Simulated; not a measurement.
# Co2S2K2, a composed functional: a self-consistent calculation at fixed positions

Program: an electronic-structure code (development build), plane waves with its own PAW datasets. The cell is a known structure type with other elements put in, at an estimated volume. It was generated, and needn't be a real material.

## Input

Lengths are in Å, energies in eV and positions fractional. Keys for the starting density, mixing and convergence are left out.

```yaml
crystal:
  lattice:
    - [4.200405, 0.0, 0.0]
    - [0.0, 4.200405, 0.0]
    - [0.0, 0.0, 7.053335]
  atoms:
    - { symbol: Co, position: [0.0, 0.0, 0.0] }
    - { symbol: Co, position: [0.5, 0.5, 0.0] }
    - { symbol: S, position: [0.0, 0.5, 0.2158] }
    - { symbol: S, position: [0.5, 0.0, 0.7842] }
    - { symbol: K, position: [0.0, 0.5, 0.6579] }
    - { symbol: K, position: [0.5, 0.0, 0.3421] }
kpoints:
  mp_grid: { grid: [4, 4, 3], shift: [0.5, 0.5, 0.5] }
magnetization:
  spin_polarized: false
scf:
  occupations: { method: gaussian, width: 0.0847 }
  lower_state_search: "off"
hamiltonian:
  pseudopotentials: { kind: paw }
  xc: { exchange: r2scan, correlation: pbe }
basis:
  ecutwfc: 500
```

## Result

- Free energy: -15159.0327 eV per cell, -2526.5055 eV per atom (its zero depends on the PAW datasets)
- Energy extrapolated to zero smearing: -15159.0159 eV per cell
- Valence electrons: 64
- k-points at the start of the run: 6
- Spin: not polarised

Electrons near each atom are the smooth valence density's integral over a sphere (radii in Å: Co 1.39, S 1.32, K 1.40). The spheres may overlap, only waves up to 11 Å⁻¹ are summed, and the values aren't ionic charges.

| Atom | Electrons |
|---|---|
| Co 1 | 16.22 |
| Co 2 | 16.22 |
| S 3 | 5.34 |
| S 4 | 5.34 |
| K 5 | 7.93 |
| K 6 | 7.93 |

Long-wave Fourier components of the smooth valence density, as its integral over the cell times exp(-iG·r), in electrons:

| h k l | d, Å | Re | Im |
|---|---|---|---|
| 0 0 1 | 7.053 | 25.7 | 0.00 |
| 0 1 1 | 3.609 | 0.00 | -3.02 |
| 0 1 -1 | 3.609 | 0.00 | 3.02 |
| 1 0 1 | 3.609 | 0.00 | 3.02 |
| 1 0 -1 | 3.609 | 0.00 | -3.02 |
| 0 0 2 | 3.527 | 16.1 | 0.00 |
| 1 1 0 | 2.970 | 9.84 | 0.00 |
| 1 -1 0 | 2.970 | 9.84 | 0.00 |
| 1 1 1 | 2.737 | 28.3 | 0.00 |
| 1 1 -1 | 2.737 | 28.3 | 0.00 |
| 1 -1 1 | 2.737 | 28.3 | 0.00 |
| 1 -1 -1 | 2.737 | 28.3 | 0.00 |
| 0 1 2 | 2.701 | 0.00 | 9.99 |
| 0 1 -2 | 2.701 | 0.00 | -9.99 |

This state isn't known to be the ground state.
